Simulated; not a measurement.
# Ir4S8, PBE: a self-consistent calculation at fixed positions

Program: an electronic-structure code (development build), plane waves with its own PAW datasets. The cell is a known structure type with other elements put in, then strained and with its atoms displaced. It was generated, and needn't be a real material.

## Input

Lengths are in Å, energies in eV and positions fractional. Keys for the starting density, mixing and convergence are left out.

```yaml
crystal:
  lattice:
    - [4.080563, -0.076348, -0.107148]
    - [-2.106401, 3.446773, 0.015544]
    - [-0.440886, -0.180694, 17.006101]
  atoms:
    - { symbol: Ir, position: [0.301075, 0.653864, 0.252221] }
    - { symbol: Ir, position: [0.641187, 0.299911, 0.758092] }
    - { symbol: S, position: [0.327105, 0.641048, 0.742753] }
    - { symbol: S, position: [0.680661, 0.247658, 0.25359] }
    - { symbol: S, position: [0.370508, 0.659469, 0.083568] }
    - { symbol: S, position: [0.62712, 0.303245, 0.59458] }
    - { symbol: S, position: [0.370717, 0.728796, 0.414014] }
    - { symbol: S, position: [0.684294, 0.438848, 0.927882] }
    - { symbol: S, position: [0.036666, 0.050632, 0.253216] }
    - { symbol: S, position: [0.054981, 0.964914, 0.759316] }
    - { symbol: Ir, position: [0.975723, 0.979209, 0.994089] }
    - { symbol: Ir, position: [0.048411, 0.006089, 0.508368] }
kpoints:
  mp_grid: { grid: [5, 5, 1], shift: [0.5, 0.0, 0.0] }
magnetization:
  spin_polarized: false
scf:
  occupations: { method: fermi_dirac }
  lower_state_search: "off"
hamiltonian:
  pseudopotentials: { kind: paw }
  xc: pbe
basis:
  ecutwfc: 420
```

## Result

- Free energy: -54946.0067 eV per cell, -4578.8339 eV per atom (its zero depends on the PAW datasets)
- Energy extrapolated to zero smearing: -54945.8274 eV per cell
- Valence electrons: 116
- k-points at the start of the run: 13
- Spin: not polarised

Electrons near each atom are the smooth valence density's integral over a sphere (radii in Å: Ir 1.40, S 1.32). The spheres may overlap, only waves up to 11 Å⁻¹ are summed, and the values aren't ionic charges.

| Atom | Electrons |
|---|---|
| Ir 1 | 16.85 |
| Ir 2 | 16.65 |
| S 3 | 5.93 |
| S 4 | 6.46 |
| S 5 | 5.03 |
| S 6 | 5.07 |
| S 7 | 5.00 |
| S 8 | 5.35 |
| S 9 | 6.25 |
| S 10 | 6.25 |
| Ir 11 | 15.73 |
| Ir 12 | 15.43 |

Long-wave Fourier components of the smooth valence density, as its integral over the cell times exp(-iG·r), in electrons:

| h k l | d, Å | Re | Im |
|---|---|---|---|
| 0 0 1 | 16.985 | 0.90 | 1.36 |
| 0 0 2 | 8.493 | -10.8 | 1.45 |
| 0 0 3 | 5.662 | 1.10 | 3.84 |
| 0 0 4 | 4.246 | 57.5 | -3.96 |
| 1 -1 0 | 3.558 | 6.88 | -3.47 |
| 1 -1 -1 | 3.506 | -19.4 | -1.13 |
| 1 -1 1 | 3.459 | 24.6 | 5.91 |
| 1 0 0 | 3.438 | 6.54 | -4.78 |
| 1 0 -1 | 3.407 | 18.7 | 8.70 |
| 0 1 0 | 3.406 | 10.4 | 0.25 |
| 0 0 5 | 3.397 | 2.93 | 4.41 |
| 0 1 -1 | 3.355 | -19.9 | 1.02 |
| 1 0 1 | 3.333 | -16.6 | 3.82 |
| 0 1 1 | 3.325 | 14.5 | 3.44 |

This state isn't known to be the ground state.
